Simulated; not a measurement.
# Fe3O8BrPb4, r2SCAN: a self-consistent calculation at fixed positions

Program: an electronic-structure code (development build), plane waves with its own PAW datasets. The cell is a known structure type with other elements put in, at an estimated volume. It was generated, and needn't be a real material.

## Input

Lengths are in Å, energies in eV and positions fractional. Keys for the starting density, mixing and convergence are left out.

```yaml
crystal:
  lattice:
    - [3.980478, 0.0, 0.0]
    - [0.0, 3.980478, 0.0]
    - [0.0, 0.0, 15.564051]
  atoms:
    - { symbol: Fe, position: [0.0, 0.0, 0.5] }
    - { symbol: O, position: [0.0, 0.5, 0.5] }
    - { symbol: O, position: [0.5, 0.0, 0.5] }
    - { symbol: Br, position: [0.0, 0.0, 0.0] }
    - { symbol: Pb, position: [0.5, 0.5, 0.1201] }
    - { symbol: Pb, position: [0.5, 0.5, 0.8799] }
    - { symbol: Pb, position: [0.5, 0.5, 0.3802] }
    - { symbol: Pb, position: [0.5, 0.5, 0.6198] }
    - { symbol: Fe, position: [0.0, 0.0, 0.244] }
    - { symbol: Fe, position: [0.0, 0.0, 0.756] }
    - { symbol: O, position: [0.0, 0.0, 0.37] }
    - { symbol: O, position: [0.0, 0.0, 0.63] }
    - { symbol: O, position: [0.0, 0.5, 0.212] }
    - { symbol: O, position: [0.5, 0.0, 0.212] }
    - { symbol: O, position: [0.0, 0.5, 0.788] }
    - { symbol: O, position: [0.5, 0.0, 0.788] }
kpoints:
  mp_grid: { grid: [5, 5, 2], shift: [0.0, 0.0, 0.0] }
magnetization:
  spin_polarized: false
scf:
  occupations: { method: fermi_dirac }
  lower_state_search: "off"
hamiltonian:
  pseudopotentials: { kind: paw }
  xc: r2scan
basis:
  ecutwfc: 500
```

## Result

- Free energy: -68477.1869 eV per cell, -4279.8242 eV per atom (its zero depends on the PAW datasets)
- Energy extrapolated to zero smearing: -68476.9412 eV per cell
- Valence electrons: 159
- k-points at the start of the run: 12
- Spin: not polarised

Electrons near each atom are the smooth valence density's integral over a sphere (radii in Å: Fe 1.40, O 0.95, Br 1.40, Pb 1.40). The spheres may overlap, only waves up to 11 Å⁻¹ are summed, and the values aren't ionic charges.

| Atom | Electrons |
|---|---|
| Fe 1 | 16.09 |
| O 2 | 5.64 |
| O 3 | 5.64 |
| Br 4 | 6.11 |
| Pb 5 | 11.85 |
| Pb 6 | 11.85 |
| Pb 7 | 11.70 |
| Pb 8 | 11.70 |
| Fe 9 | 15.72 |
| Fe 10 | 15.72 |
| O 11 | 5.59 |
| O 12 | 5.59 |
| O 13 | 5.62 |
| O 14 | 5.62 |
| O 15 | 5.62 |
| O 16 | 5.62 |

Long-wave Fourier components of the smooth valence density, as its integral over the cell times exp(-iG·r), in electrons:

| h k l | d, Å | Re | Im |
|---|---|---|---|
| 0 0 1 | 15.564 | -22.2 | 0.00 |
| 0 0 2 | 7.782 | -15.3 | 0.00 |
| 0 0 3 | 5.188 | -28.8 | 0.00 |
| 0 1 0 | 3.981 | 15.4 | 0.00 |
| 1 0 0 | 3.981 | 15.4 | 0.00 |
| 0 0 4 | 3.891 | 17.5 | 0.00 |
| 0 1 1 | 3.856 | -14.7 | 0.00 |
| 0 1 -1 | 3.856 | -14.7 | 0.00 |
| 1 0 1 | 3.856 | -14.7 | 0.00 |
| 1 0 -1 | 3.856 | -14.7 | 0.00 |
| 0 1 2 | 3.544 | -11.3 | 0.00 |
| 0 1 -2 | 3.544 | -11.3 | 0.00 |
| 1 0 2 | 3.544 | -11.3 | 0.00 |
| 1 0 -2 | 3.544 | -11.3 | 0.00 |

This state isn't known to be the ground state.
